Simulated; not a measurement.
# K2O9Nb5, PBEsol: a self-consistent calculation at fixed positions

Program: an electronic-structure code (development build), plane waves with its own PAW datasets. The cell is a known structure type with other elements put in, at an estimated volume. It was generated, and needn't be a real material.

## Input

Lengths are in Å, energies in eV and positions fractional. Keys for the starting density, mixing and convergence are left out.

```yaml
crystal:
  lattice:
    - [4.157012, 0.0, 0.0]
    - [0.0, 4.157012, 0.0]
    - [0.0, 0.0, 12.184997]
  atoms:
    - { symbol: K, position: [0.0, 0.0, 0.1681] }
    - { symbol: K, position: [0.0, 0.0, 0.8319] }
    - { symbol: O, position: [0.5, 0.5, 0.1622] }
    - { symbol: O, position: [0.5, 0.5, 0.8378] }
    - { symbol: O, position: [0.0, 0.0, 0.5] }
    - { symbol: Nb, position: [0.0, 0.5, 0.5] }
    - { symbol: Nb, position: [0.5, 0.0, 0.5] }
    - { symbol: O, position: [0.5, 0.0, 0.0] }
    - { symbol: O, position: [0.0, 0.5, 0.0] }
    - { symbol: Nb, position: [0.5, 0.5, 0.0] }
    - { symbol: O, position: [0.5, 0.0, 0.3353] }
    - { symbol: O, position: [0.0, 0.5, 0.3353] }
    - { symbol: O, position: [0.5, 0.0, 0.6647] }
    - { symbol: O, position: [0.0, 0.5, 0.6647] }
    - { symbol: Nb, position: [0.5, 0.5, 0.3375] }
    - { symbol: Nb, position: [0.5, 0.5, 0.6625] }
kpoints:
  mp_grid: { grid: [4, 4, 2], shift: [0.0, 0.0, 0.5] }
magnetization:
  spin_polarized: false
scf:
  occupations: { method: cold, width: 0.0517 }
  lower_state_search: "off"
hamiltonian:
  pseudopotentials: { kind: paw }
  xc: pbesol
basis:
  ecutwfc: 420
```

## Result

- Free energy: -30571.9136 eV per cell, -1910.7446 eV per atom (its zero depends on the PAW datasets)
- Energy extrapolated to zero smearing: -30571.9122 eV per cell
- Valence electrons: 137
- k-points at the start of the run: 6
- Spin: not polarised

Electrons near each atom are the smooth valence density's integral over a sphere (radii in Å: K 1.40, O 0.95, Nb 1.40). The spheres may overlap, only waves up to 11 Å⁻¹ are summed, and the values aren't ionic charges.

| Atom | Electrons |
|---|---|
| K 1 | 7.87 |
| K 2 | 7.87 |
| O 3 | 5.66 |
| O 4 | 5.66 |
| O 5 | 5.82 |
| Nb 6 | 12.04 |
| Nb 7 | 12.04 |
| O 8 | 5.65 |
| O 9 | 5.65 |
| Nb 10 | 11.66 |
| O 11 | 5.76 |
| O 12 | 5.76 |
| O 13 | 5.76 |
| O 14 | 5.76 |
| Nb 15 | 11.65 |
| Nb 16 | 11.65 |

Long-wave Fourier components of the smooth valence density, as its integral over the cell times exp(-iG·r), in electrons:

| h k l | d, Å | Re | Im |
|---|---|---|---|
| 0 0 1 | 12.185 | -16.8 | 0.00 |
| 0 0 2 | 6.093 | 16.0 | 0.00 |
| 0 1 0 | 4.157 | -19.2 | 0.00 |
| 1 0 0 | 4.157 | -19.2 | 0.00 |
| 0 0 3 | 4.062 | 10.8 | 0.00 |
| 0 1 1 | 3.934 | -3.48 | 0.00 |
| 0 1 -1 | 3.934 | -3.48 | 0.00 |
| 1 0 1 | 3.934 | -3.48 | 0.00 |
| 1 0 -1 | 3.934 | -3.48 | 0.00 |
| 0 1 2 | 3.434 | 2.38 | 0.00 |
| 0 1 -2 | 3.434 | 2.38 | 0.00 |
| 1 0 2 | 3.434 | 2.38 | 0.00 |
| 1 0 -2 | 3.434 | 2.38 | 0.00 |
| 0 0 4 | 3.046 | 6.21 | 0.00 |

This state isn't known to be the ground state.
